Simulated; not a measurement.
# ZrZn5, a composed functional: a self-consistent calculation at fixed positions

Program: an electronic-structure code (development build), plane waves with its own PAW datasets. The cell is a known structure type with other elements put in, then strained and with its atoms displaced. It was generated, and needn't be a real material.

## Input

Lengths are in Å, energies in eV and positions fractional. Keys for the starting density, mixing and convergence are left out.

```yaml
crystal:
  lattice:
    - [2.418346, 4.54556, 0.049252]
    - [-2.729377, 4.725134, -0.12601]
    - [0.137608, -0.034795, 4.140582]
  atoms:
    - { symbol: Zr, position: [0.003453, 0.999868, 0.016957] }
    - { symbol: Zn, position: [0.501239, 0.494769, 0.525421] }
    - { symbol: Zn, position: [0.509513, 0.018834, 0.510007] }
    - { symbol: Zn, position: [0.998136, 0.494402, 0.494789] }
    - { symbol: Zn, position: [0.331191, 0.337965, 0.015328] }
    - { symbol: Zn, position: [0.64477, 0.700121, 0.002191] }
kpoints:
  mp_grid: { grid: [4, 4, 4], shift: [0.0, 0.5, 0.0] }
magnetization:
  spin_polarized: false
scf:
  occupations: { method: methfessel_paxton, width: 0.0355 }
  lower_state_search: "off"
hamiltonian:
  pseudopotentials: { kind: paw }
  xc: { exchange: { slater: 0.16, b88: 0.84 }, correlation: lyp }
basis:
  ecutwfc: 420
```

## Result

- Free energy: -20720.4089 eV per cell, -3453.4015 eV per atom (its zero depends on the PAW datasets)
- Energy extrapolated to zero smearing: -20720.4089 eV per cell
- Valence electrons: 72
- k-points at the start of the run: 32
- Spin: not polarised

Electrons near each atom are the smooth valence density's integral over a sphere (radii in Å: Zr 1.40, Zn 1.40). The spheres may overlap, only waves up to 11 Å⁻¹ are summed, and the values aren't ionic charges.

| Atom | Electrons |
|---|---|
| Zr 1 | 9.83 |
| Zn 2 | 11.50 |
| Zn 3 | 11.54 |
| Zn 4 | 11.57 |
| Zn 5 | 11.56 |
| Zn 6 | 11.50 |

Long-wave Fourier components of the smooth valence density, as its integral over the cell times exp(-iG·r), in electrons:

| h k l | d, Å | Re | Im |
|---|---|---|---|
| 1 1 0 | 4.627 | -12.0 | 1.87 |
| 0 1 0 | 4.621 | -10.1 | -0.85 |
| 1 0 0 | 4.364 | -12.7 | -0.23 |
| 0 0 1 | 4.133 | -1.83 | -0.07 |
| 0 1 -1 | 3.188 | 8.18 | 3.31 |
| 1 1 -1 | 3.103 | 5.12 | -2.04 |
| 1 0 1 | 3.079 | 4.29 | -3.87 |
| 1 1 1 | 3.062 | 5.96 | -0.14 |
| 0 1 1 | 2.984 | 6.63 | 1.77 |
| 1 0 -1 | 2.928 | 5.28 | 0.81 |
| 1 2 0 | 2.726 | 13.2 | -0.15 |
| 2 1 0 | 2.568 | 12.1 | -2.11 |
| 1 -1 0 | 2.565 | 11.9 | 2.27 |
| 1 2 -1 | 2.326 | 25.0 | -1.65 |

This state isn't known to be the ground state.
